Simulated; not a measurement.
# HgLu, a composed functional: a self-consistent calculation at fixed positions

Program: an electronic-structure code (development build), plane waves with its own PAW datasets. The cell is a slab in vacuum. It was generated, and needn't be a real material.

## Input

Lengths are in Å, energies in eV and positions fractional. Keys for the starting density, mixing and convergence are left out.

```yaml
crystal:
  lattice:
    - [3.529281, 0.0, 0.0]
    - [0.001669, -4.994596, 0.0]
    - [0.0, 0.0, 17.33158995]
  atoms:
    - { symbol: Hg, position: [0.92437, 0.820466, 0.49043394] }
    - { symbol: Lu, position: [0.418192, 0.167928, 0.50956606] }
kpoints:
  mp_grid: { grid: [5, 4, 1], shift: [0.5, 0.0, 0.0] }
magnetization:
  spin_polarized: false
scf:
  occupations: { method: fermi_dirac }
  lower_state_search: "off"
hamiltonian:
  pseudopotentials: { kind: paw }
  xc: { exchange: { pbe: 0.81, rpbe: 0.19 }, correlation: pbe }
efield:
  axis: 3
  dipole_correction: true
basis:
  ecutwfc: 420
```

## Result

- Free energy: -28548.2482 eV per cell, -14274.1241 eV per atom (its zero depends on the PAW datasets)
- Energy extrapolated to zero smearing: -28548.1963 eV per cell
- Valence electrons: 45
- k-points at the start of the run: 11
- Spin: not polarised

Electrons near each atom are the smooth valence density's integral over a sphere (radii in Å: Hg 1.40, Lu 1.40). The spheres may overlap, only waves up to 11 Å⁻¹ are summed, and the values aren't ionic charges.

| Atom | Electrons |
|---|---|
| Hg 1 | 18.82 |
| Lu 2 | 23.00 |

Long-wave Fourier components of the smooth valence density, as its integral over the cell times exp(-iG·r), in electrons:

| h k l | d, Å | Re | Im |
|---|---|---|---|
| 0 0 1 | 17.332 | -44.2 | 0.28 |
| 0 0 2 | 8.666 | 42.0 | -0.56 |
| 0 0 3 | 5.777 | -38.8 | 0.83 |
| 0 1 0 | 4.995 | 17.6 | -3.18 |
| 0 1 1 | 4.799 | -15.4 | 3.39 |
| 0 1 -1 | 4.799 | -19.3 | 3.05 |
| 0 0 4 | 4.333 | 35.1 | -1.13 |
| 0 1 2 | 4.327 | 12.9 | -3.68 |
| 0 1 -2 | 4.327 | 20.4 | -3.00 |
| 0 1 3 | 3.778 | -10.3 | 4.02 |
| 0 1 -3 | 3.778 | -21.0 | 2.98 |
| 1 0 0 | 3.529 | -3.53 | -2.63 |
| 0 0 5 | 3.466 | -31.2 | 1.45 |
| 1 0 1 | 3.458 | 4.48 | 0.96 |

This state isn't known to be the ground state.
